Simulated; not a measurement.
# VBaO3, HSE06: a self-consistent calculation at fixed positions

Program: an electronic-structure code (development build), plane waves with its own PAW datasets. The cell is a known structure type with other elements put in, at an estimated volume. It was generated, and needn't be a real material.

## Input

Lengths are in Å, energies in eV and positions fractional. Keys for the starting density, mixing and convergence are left out.

```yaml
crystal:
  lattice:
    - [4.15655356, 0.0, 0.0]
    - [0.0, 4.15655356, 0.0]
    - [0.0, 0.0, 4.15655356]
  atoms:
    - { symbol: V, position: [0.0, 0.0, 0.0], spin: 2.0 }
    - { symbol: Ba, position: [0.5, 0.5, 0.5], spin: 0.0 }
    - { symbol: O, position: [0.5, 0.0, 0.0], spin: 0.0 }
    - { symbol: O, position: [0.0, 0.5, 0.0], spin: 0.0 }
    - { symbol: O, position: [0.0, 0.0, 0.5], spin: 0.0 }
kpoints:
  mp_grid: { grid: [4, 4, 4], shift: [0, 0, 0] }
magnetization:
  spin_polarized: true
scf:
  occupations: { method: fermi_dirac }
hamiltonian:
  pseudopotentials: { kind: paw }
  xc: hse06
basis:
  ecutwfc: 420
```

## Result

- Free energy: -10572.2417 eV per cell, -2114.4483 eV per atom (its zero depends on the PAW datasets)
- Energy extrapolated to zero smearing: -10572.2410 eV per cell
- Valence electrons: 41
- k-points at the start of the run: 10
- Spin: collinear
- Total spin moment of the cell: about 1.0 μB

Electrons near each atom are the smooth valence density's integral over a sphere (radii in Å: V 1.40, Ba 1.40, O 0.95). The spheres may overlap, only waves up to 11 Å⁻¹ are summed, and the values aren't ionic charges. The spin moments are the program's own, from other spheres that don't overlap.

| Atom | Electrons | Spin moment, μB |
|---|---|---|
| V 1 | 12.16 | 0.91 |
| Ba 2 | 7.34 | 0.00 |
| O 3 | 5.64 | -0.03 |
| O 4 | 5.64 | -0.03 |
| O 5 | 5.64 | -0.03 |

Long-wave Fourier components of the smooth valence density, as its integral over the cell times exp(-iG·r), in electrons:

| h k l | d, Å | Re | Im |
|---|---|---|---|
| 0 0 1 | 4.157 | 9.53 | 0.00 |
| 0 1 0 | 4.157 | 9.53 | 0.00 |
| 1 0 0 | 4.157 | 9.53 | 0.00 |
| 0 1 1 | 2.939 | 6.79 | 0.00 |
| 0 1 -1 | 2.939 | 6.70 | 0.00 |
| 1 0 1 | 2.939 | 6.70 | 0.00 |
| 1 0 -1 | 2.939 | 6.79 | 0.00 |
| 1 1 0 | 2.939 | 6.79 | 0.00 |
| 1 -1 0 | 2.939 | 6.70 | 0.00 |
| 1 1 1 | 2.400 | -6.54 | 0.00 |
| 1 1 -1 | 2.400 | -6.54 | 0.00 |
| 1 -1 1 | 2.400 | -6.63 | 0.00 |
| 1 -1 -1 | 2.400 | -6.54 | 0.00 |
| 0 0 2 | 2.078 | 16.5 | 0.00 |

This state isn't known to be the ground state. A hybrid can settle in a wrong state on a partly filled d or f shell, so these values are doubtful.
